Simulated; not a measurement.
# Na2As4In2K4, a composed functional: a self-consistent calculation at fixed positions

Program: an electronic-structure code (development build), plane waves with its own PAW datasets. The cell matches entry 8104488 of the Crystallography Open Database, at 0.989 times its volume per atom.

## Input

Lengths are in Å, energies in eV and positions fractional. Keys for the starting density, mixing and convergence are left out.

```yaml
crystal:
  lattice:
    - [0.0, 0.0, 6.757551]
    - [6.745596, 0.0, 0.0]
    - [3.372798, 7.615433, -3.378776]
  atoms:
    - { symbol: Na, position: [0.25, 0.0, 0.0] }
    - { symbol: Na, position: [0.75, 0.0, 0.0] }
    - { symbol: As, position: [0.60102, 0.61508, 0.20204] }
    - { symbol: As, position: [0.39898, 0.38492, 0.79796] }
    - { symbol: As, position: [0.89898, 0.81712, 0.79796] }
    - { symbol: As, position: [0.10102, 0.18288, 0.20204] }
    - { symbol: In, position: [0.75, 0.5, 0.0] }
    - { symbol: In, position: [0.25, 0.5, 0.0] }
    - { symbol: K, position: [0.8239, 0.41513, 0.6478] }
    - { symbol: K, position: [0.1761, 0.58487, 0.3522] }
    - { symbol: K, position: [0.6761, 0.06293, 0.3522] }
    - { symbol: K, position: [0.3239, 0.93707, 0.6478] }
kpoints:
  mp_grid: { grid: [3, 3, 3], shift: [0.0, 0.0, 0.5] }
magnetization:
  spin_polarized: false
scf:
  occupations: { method: methfessel_paxton, width: 0.0786 }
  lower_state_search: "off"
hamiltonian:
  pseudopotentials: { kind: paw }
  xc: { exchange: b88, correlation: pbe }
basis:
  ecutwfc: 420
```

## Result

- Free energy: -39853.5466 eV per cell, -3321.1289 eV per atom (its zero depends on the PAW datasets)
- Energy extrapolated to zero smearing: -39853.5466 eV per cell
- Valence electrons: 140
- k-points at the start of the run: 8
- Spin: not polarised

Electrons near each atom are the smooth valence density's integral over a sphere (radii in Å: Na 1.40, As 1.40, In 1.40, K 1.40). The spheres may overlap, only waves up to 11 Å⁻¹ are summed, and the values aren't ionic charges.

| Atom | Electrons |
|---|---|
| Na 1 | 8.34 |
| Na 2 | 8.34 |
| As 3 | 14.06 |
| As 4 | 14.06 |
| As 5 | 14.06 |
| As 6 | 14.06 |
| In 7 | 11.51 |
| In 8 | 11.51 |
| K 9 | 7.84 |
| K 10 | 7.84 |
| K 11 | 7.84 |
| K 12 | 7.84 |

Long-wave Fourier components of the smooth valence density, as its integral over the cell times exp(-iG·r), in electrons:

| h k l | d, Å | Re | Im |
|---|---|---|---|
| 0 0 1 | 7.615 | 38.0 | 0.00 |
| 0 1 0 | 6.168 | -14.4 | 0.00 |
| 0 1 1 | 6.168 | -14.4 | 0.00 |
| 0 1 2 | 4.056 | -1.99 | 0.00 |
| 0 1 -1 | 4.056 | -1.99 | 0.00 |
| 1 1 1 | 4.045 | -24.8 | 0.00 |
| 1 1 -1 | 4.045 | 24.8 | 0.00 |
| 1 -1 0 | 4.045 | 24.8 | 0.00 |
| 1 -1 -2 | 4.045 | -24.8 | 0.00 |
| 0 0 2 | 3.808 | -12.8 | 0.00 |
| 2 0 -1 | 3.379 | 35.6 | 0.00 |
| 0 2 1 | 3.373 | -31.1 | 0.00 |
| 2 0 0 | 3.088 | -29.3 | 0.00 |
| 2 0 -2 | 3.088 | -29.3 | 0.00 |

This state isn't known to be the ground state.
